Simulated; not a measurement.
# Os4Se8, r2SCAN: a self-consistent calculation at fixed positions

Program: an electronic-structure code (development build), plane waves with its own PAW datasets. The cell is a known structure type with other elements put in, at an estimated volume. It was generated, and needn't be a real material.

## Input

Lengths are in Å, energies in eV and positions fractional. Keys for the starting density, mixing and convergence are left out.

```yaml
crystal:
  lattice:
    - [5.990993, 0.0, 0.0]
    - [0.0, 5.990993, 0.0]
    - [0.0, 0.0, 5.990993]
  atoms:
    - { symbol: Os, position: [0.0, 0.0, 0.0] }
    - { symbol: Os, position: [0.5, 0.0, 0.5] }
    - { symbol: Os, position: [0.5, 0.5, 0.0] }
    - { symbol: Os, position: [0.0, 0.5, 0.5] }
    - { symbol: Se, position: [0.38616, 0.38616, 0.38616] }
    - { symbol: Se, position: [0.11384, 0.61384, 0.88616] }
    - { symbol: Se, position: [0.88616, 0.11384, 0.61384] }
    - { symbol: Se, position: [0.61384, 0.88616, 0.11384] }
    - { symbol: Se, position: [0.61384, 0.61384, 0.61384] }
    - { symbol: Se, position: [0.88616, 0.38616, 0.11384] }
    - { symbol: Se, position: [0.11384, 0.88616, 0.38616] }
    - { symbol: Se, position: [0.38616, 0.11384, 0.88616] }
kpoints:
  mp_grid: { grid: [3, 3, 3], shift: [0.5, 0.5, 0.5] }
magnetization:
  spin_polarized: false
scf:
  occupations: { method: methfessel_paxton, width: 0.0682 }
  lower_state_search: "off"
hamiltonian:
  pseudopotentials: { kind: paw }
  xc: r2scan
basis:
  ecutwfc: 500
```

## Result

- Free energy: -89418.3532 eV per cell, -7451.5294 eV per atom (its zero depends on the PAW datasets)
- Energy extrapolated to zero smearing: -89418.3532 eV per cell
- Valence electrons: 192
- k-points at the start of the run: 4
- Spin: not polarised

Electrons near each atom are the smooth valence density's integral over a sphere (radii in Å: Os 1.40, Se 1.40). The spheres may overlap, only waves up to 11 Å⁻¹ are summed, and the values aren't ionic charges.

| Atom | Electrons |
|---|---|
| Os 1 | 15.07 |
| Os 2 | 15.07 |
| Os 3 | 15.07 |
| Os 4 | 15.07 |
| Se 5 | 15.36 |
| Se 6 | 15.36 |
| Se 7 | 15.36 |
| Se 8 | 15.36 |
| Se 9 | 15.36 |
| Se 10 | 15.36 |
| Se 11 | 15.36 |
| Se 12 | 15.36 |

Long-wave Fourier components of the smooth valence density, as the integral over the cell of the density times exp(-iG·r), in electrons:

| h k l | d, Å | Re | Im |
|---|---|---|---|
| 1 1 1 | 3.459 | 1.19 | 0.00 |
| 1 1 -1 | 3.459 | 1.19 | 0.00 |
| 1 -1 1 | 3.459 | 1.19 | 0.00 |
| 1 -1 -1 | 3.459 | 1.19 | 0.00 |
| 0 0 2 | 2.995 | 48.6 | 0.00 |
| 0 2 0 | 2.995 | 48.6 | 0.00 |
| 2 0 0 | 2.995 | 48.6 | 0.00 |
| 0 2 1 | 2.679 | 51.9 | 0.00 |
| 0 2 -1 | 2.679 | -51.9 | 0.00 |
| 1 0 2 | 2.679 | 51.9 | 0.00 |
| 1 0 -2 | 2.679 | -51.9 | 0.00 |
| 2 1 0 | 2.679 | 51.9 | 0.00 |
| 2 -1 0 | 2.679 | -51.9 | 0.00 |
| 1 2 1 | 2.446 | -36.7 | 0.00 |

This state isn't known to be the ground state.
